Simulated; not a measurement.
# C2Y4, a composed functional: a self-consistent calculation at fixed positions

Program: an electronic-structure code (development build), plane waves with its own PAW datasets. The cell is strained, with displaced atoms. It was generated, and needn't be a real material.

## Input

Lengths are in Å, energies in eV and positions fractional. Keys for the starting density, mixing and convergence are left out.

```yaml
crystal:
  lattice:
    - [5.549626, 3.124326, -0.123597]
    - [-1.860485, 3.142703, 0.04744]
    - [-0.135966, -2.083145, 6.081105]
  atoms:
    - { symbol: C, position: [0.990953, 0.976495, 0.013494] }
    - { symbol: C, position: [0.486252, 0.501842, 0.978903] }
    - { symbol: "Y", position: [0.152887, 0.390341, 0.759287] }
    - { symbol: "Y", position: [0.633023, 0.891796, 0.783978] }
    - { symbol: "Y", position: [0.376566, 0.117963, 0.238812] }
    - { symbol: "Y", position: [0.878837, 0.579961, 0.220859] }
kpoints:
  mp_grid: { grid: [3, 5, 3], shift: [0.5, 0.0, 0.0] }
magnetization:
  spin_polarized: false
scf:
  occupations: { method: fermi_dirac }
  lower_state_search: "off"
hamiltonian:
  pseudopotentials: { kind: paw }
  xc: { exchange: { b88: 0.1, pbe: 0.9 }, correlation: lyp }
basis:
  ecutwfc: 420
```

## Result

- Free energy: -15899.3203 eV per cell, -2649.8867 eV per atom (its zero depends on the PAW datasets)
- Energy extrapolated to zero smearing: -15899.2448 eV per cell
- Valence electrons: 52
- k-points at the start of the run: 23
- Spin: not polarised

Electrons near each atom are the smooth valence density's integral over a sphere (radii in Å: C 1.06, Y 1.40). The spheres may overlap, only waves up to 11 Å⁻¹ are summed, and the values aren't ionic charges.

| Atom | Electrons |
|---|---|
| C 1 | 3.66 |
| C 2 | 3.72 |
| Y 3 | 8.93 |
| Y 4 | 8.97 |
| Y 5 | 8.85 |
| Y 6 | 8.95 |

Long-wave Fourier components of the smooth valence density, as its integral over the cell times exp(-iG·r), in electrons:

| h k l | d, Å | Re | Im |
|---|---|---|---|
| 1 0 0 | 6.229 | -0.77 | -0.90 |
| 0 0 1 | 6.079 | 12.0 | 0.15 |
| 1 0 -1 | 4.889 | -0.82 | 2.84 |
| 1 0 1 | 3.958 | 0.42 | -0.12 |
| 0 1 0 | 3.521 | -0.87 | -0.69 |
| 0 1 -1 | 3.472 | 1.10 | 1.18 |
| 1 -1 0 | 3.170 | 3.44 | 0.31 |
| 2 0 0 | 3.114 | 3.07 | 1.13 |
| 1 1 -1 | 3.091 | 6.07 | 0.52 |
| 2 0 -1 | 3.041 | -15.8 | 3.29 |
| 0 0 2 | 3.040 | -15.2 | 0.43 |
| 1 0 -2 | 2.988 | 0.64 | 3.97 |
| 1 -1 1 | 2.978 | -15.8 | 2.24 |
| 1 1 0 | 2.970 | -15.4 | 1.40 |

This state isn't known to be the ground state.
